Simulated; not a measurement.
# GaRh2Hf, a composed functional +U: a self-consistent calculation at fixed positions

Program: an electronic-structure code (development build), plane waves with its own PAW datasets. The cell is a known structure type with other elements put in, then strained and with its atoms displaced. It was generated, and needn't be a real material.

## Input

Lengths are in Å, energies in eV and positions fractional. Keys for the starting density, mixing and convergence are left out.

```yaml
crystal:
  lattice:
    - [-0.023079, 3.109385, 3.137392]
    - [3.12265, 0.012203, 3.10211]
    - [3.128201, 3.079655, 0.006652]
  atoms:
    - { symbol: Ga, position: [0.004875, 0.022234, 0.979545] }
    - { symbol: Rh, position: [0.234671, 0.255349, 0.242347] }
    - { symbol: Rh, position: [0.758883, 0.740966, 0.7648] }
    - { symbol: Hf, position: [0.485702, 0.478303, 0.51509] }
kpoints:
  mp_grid: { grid: [5, 5, 5], shift: [0.0, 0.0, 0.5] }
magnetization:
  spin_polarized: false
scf:
  occupations: { method: fermi_dirac }
  lower_state_search: "off"
hamiltonian:
  pseudopotentials: { kind: paw }
  xc: { exchange: r2scan, correlation: pbe }
  hubbard:
    projectors: all-electron-ortho-atomic
    sites: [{ species: Rh, l: d, u: 2.47, j: 0.92 }]
basis:
  ecutwfc: 500
```

## Result

- Free energy: -32351.6021 eV per cell, -8087.9005 eV per atom (its zero depends on the PAW datasets)
- Energy extrapolated to zero smearing: -32351.5573 eV per cell
- Valence electrons: 73
- k-points at the start of the run: 63
- Spin: not polarised

Electrons near each atom are the smooth valence density's integral over a sphere (radii in Å: Ga 1.40, Rh 1.40, Hf 1.40). The spheres may overlap, only waves up to 11 Å⁻¹ are summed, and the values aren't ionic charges.

| Atom | Electrons |
|---|---|
| Ga 1 | 12.32 |
| Rh 2 | 16.52 |
| Rh 3 | 16.54 |
| Hf 4 | 24.21 |

Eigenvalues of the Hubbard occupation matrices (for one spin):

- Rh 2 4d: 0.79 0.80 0.88 0.88 0.88
- Rh 3 4d: 0.79 0.80 0.88 0.88 0.88

Long-wave Fourier components of the smooth valence density, as its integral over the cell times exp(-iG·r), in electrons:

| h k l | d, Å | Re | Im |
|---|---|---|---|
| 1 0 0 | 3.629 | -7.45 | -2.01 |
| 1 1 1 | 3.594 | -11.7 | -2.98 |
| 0 0 1 | 3.583 | -7.60 | 3.07 |
| 0 1 0 | 3.575 | -10.4 | -4.02 |
| 0 1 1 | 3.137 | 4.82 | 0.88 |
| 1 1 0 | 3.116 | 4.25 | 1.72 |
| 1 0 1 | 3.088 | 5.03 | 0.87 |
| 1 0 -1 | 2.221 | 36.2 | 1.96 |
| 2 1 1 | 2.208 | 35.8 | 2.87 |
| 1 -1 0 | 2.207 | 36.2 | 0.32 |
| 1 2 1 | 2.201 | 35.6 | 2.54 |
| 1 1 2 | 2.195 | 35.9 | 0.94 |
| 0 1 -1 | 2.179 | 35.1 | 1.60 |
| 1 -1 -1 | 1.898 | -5.29 | -0.69 |

This state isn't known to be the ground state.
